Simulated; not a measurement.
# O6Bi2Ag2, r2SCAN: a self-consistent calculation at fixed positions

Program: an electronic-structure code (development build), plane waves with its own PAW datasets. The cell is strained, with displaced atoms. It was generated, and needn't be a real material.

## Input

Lengths are in Å, energies in eV and positions fractional. Keys for the starting density, mixing and convergence are left out.

```yaml
crystal:
  lattice:
    - [5.720075, 0.001663, -0.004369]
    - [-2.858597, 4.964827, 0.004618]
    - [-0.005121, -3.307759, 5.452419]
  atoms:
    - { symbol: O, position: [0.571945, 0.501533, 0.781434] }
    - { symbol: O, position: [0.250714, 0.858254, 0.808791] }
    - { symbol: O, position: [0.964541, 0.27137, 0.789696] }
    - { symbol: O, position: [0.513194, 0.522808, 0.210882] }
    - { symbol: O, position: [0.744204, 0.221652, 0.282449] }
    - { symbol: O, position: [0.061747, 0.800619, 0.224718] }
    - { symbol: Bi, position: [0.374012, 0.701505, 0.017444] }
    - { symbol: Bi, position: [0.660211, 0.328352, 0.967915] }
    - { symbol: Ag, position: [0.135886, 0.261746, 0.376058] }
    - { symbol: Ag, position: [0.887566, 0.732491, 0.634583] }
kpoints:
  mp_grid: { grid: [4, 4, 4], shift: [0.0, 0.5, 0.0] }
magnetization:
  spin_polarized: false
scf:
  occupations: { method: gaussian, width: 0.0988 }
  lower_state_search: "off"
hamiltonian:
  pseudopotentials: { kind: paw }
  xc: r2scan
basis:
  ecutwfc: 500
```

## Result

- Free energy: -43430.3549 eV per cell, -4343.0355 eV per atom (its zero depends on the PAW datasets)
- Energy extrapolated to zero smearing: -43430.3494 eV per cell
- Valence electrons: 104
- k-points at the start of the run: 32
- Spin: not polarised

Electrons near each atom are the smooth valence density's integral over a sphere (radii in Å: O 0.95, Bi 1.40, Ag 1.40). The spheres may overlap, only waves up to 11 Å⁻¹ are summed, and the values aren't ionic charges.

| Atom | Electrons |
|---|---|
| O 1 | 5.71 |
| O 2 | 5.66 |
| O 3 | 5.59 |
| O 4 | 5.70 |
| O 5 | 5.52 |
| O 6 | 5.56 |
| Bi 7 | 12.78 |
| Bi 8 | 13.08 |
| Ag 9 | 17.89 |
| Ag 10 | 18.05 |

Long-wave Fourier components of the smooth valence density, as the integral over the cell of the density times exp(-iG·r), in electrons:

| h k l | d, Å | Re | Im |
|---|---|---|---|
| 0 0 1 | 5.454 | 6.02 | 1.39 |
| 0 1 -1 | 4.750 | 10.3 | 5.47 |
| 1 -1 0 | 4.745 | 7.95 | -6.65 |
| 1 0 0 | 4.744 | 8.77 | 1.75 |
| 0 1 0 | 4.247 | -16.0 | 0.15 |
| 1 0 -1 | 4.242 | -14.6 | -1.70 |
| 1 -1 1 | 4.235 | -5.61 | -2.61 |
| 1 -1 -1 | 3.157 | -31.6 | 1.48 |
| 0 1 -2 | 3.156 | -34.8 | -1.42 |
| 1 0 1 | 3.154 | -33.6 | 2.11 |
| 1 1 -1 | 2.866 | 29.4 | -2.87 |
| 1 -2 1 | 2.865 | 27.0 | -2.82 |
| 2 -1 0 | 2.860 | 23.9 | -3.39 |
| 0 1 1 | 2.734 | -18.4 | 1.98 |

This state isn't known to be the ground state.
